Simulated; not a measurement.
# Sm2S4Rb2, PBE: a self-consistent calculation at fixed positions

Program: an electronic-structure code (development build), plane waves with its own PAW datasets. The cell is strained, with displaced atoms. It was generated, and needn't be a real material.

## Input

Lengths are in Å, energies in eV and positions fractional. Keys for the starting density, mixing and convergence are left out.

```yaml
crystal:
  lattice:
    - [5.842179, 3.33086, 0.202356]
    - [-2.057432, 3.521454, 0.013001]
    - [0.229307, -2.187609, 7.60742]
  atoms:
    - { symbol: Sm, position: [0.265694, 0.75539, 0.507494] }
    - { symbol: Sm, position: [0.758858, 0.266223, 0.504012] }
    - { symbol: S, position: [0.119605, 0.358946, 0.703015] }
    - { symbol: S, position: [0.614641, 0.837832, 0.693589] }
    - { symbol: S, position: [0.386783, 0.155278, 0.309053] }
    - { symbol: S, position: [0.895945, 0.641346, 0.294985] }
    - { symbol: Rb, position: [0.997062, 0.021551, 0.003698] }
    - { symbol: Rb, position: [0.496081, 0.496126, 0.999861] }
kpoints:
  mp_grid: { grid: [3, 5, 3], shift: [0.0, 0.5, 0.0] }
magnetization:
  spin_polarized: true
scf:
  occupations: { method: fermi_dirac }
hamiltonian:
  pseudopotentials: { kind: paw }
  xc: pbe
basis:
  ecutwfc: 420
```

## Result

- Free energy: -26644.9884 eV per cell, -3330.6235 eV per atom (its zero depends on the PAW datasets)
- Energy extrapolated to zero smearing: -26644.8074 eV per cell
- Valence electrons: 74
- k-points at the start of the run: 23
- Spin: collinear
- Total spin moment of the cell: about 10.0 μB

Electrons near each atom are the smooth valence density's integral over a sphere (radii in Å: Sm 1.40, S 1.32, Rb 1.40). The spheres may overlap, only waves up to 11 Å⁻¹ are summed, and the values aren't ionic charges. The spin moments are the program's own, from other spheres that don't overlap.

| Atom | Electrons | Spin moment, μB |
|---|---|---|
| Sm 1 | 13.77 | 5.14 |
| Sm 2 | 13.74 | 5.18 |
| S 3 | 5.40 | -0.13 |
| S 4 | 5.44 | -0.11 |
| S 5 | 5.41 | -0.13 |
| S 6 | 5.37 | -0.13 |
| Rb 7 | 7.51 | -0.01 |
| Rb 8 | 7.50 | -0.01 |

Long-wave Fourier components of the smooth valence density, as its integral over the cell times exp(-iG·r), in electrons:

| h k l | d, Å | Re | Im |
|---|---|---|---|
| 0 0 1 | 7.638 | -19.9 | 0.84 |
| 1 0 0 | 6.702 | -0.48 | -0.36 |
| 1 0 -1 | 5.273 | 0.70 | 0.59 |
| 1 0 1 | 4.831 | 1.33 | -0.40 |
| 0 1 0 | 3.947 | -1.50 | -0.73 |
| 0 1 -1 | 3.933 | 1.17 | -0.61 |
| 0 0 2 | 3.819 | 19.8 | -1.75 |
| 1 0 -2 | 3.451 | -1.06 | 0.32 |
| 1 -1 0 | 3.450 | -8.65 | 0.91 |
| 1 1 -1 | 3.412 | -8.31 | 1.88 |
| 1 -1 1 | 3.373 | 16.2 | 0.24 |
| 1 1 0 | 3.354 | 16.0 | -2.90 |
| 2 0 0 | 3.351 | -7.33 | 3.23 |
| 1 0 2 | 3.199 | -0.74 | -0.03 |

This state isn't known to be the ground state. An open f shell has many self-consistent states, and a run often ends in a higher one.
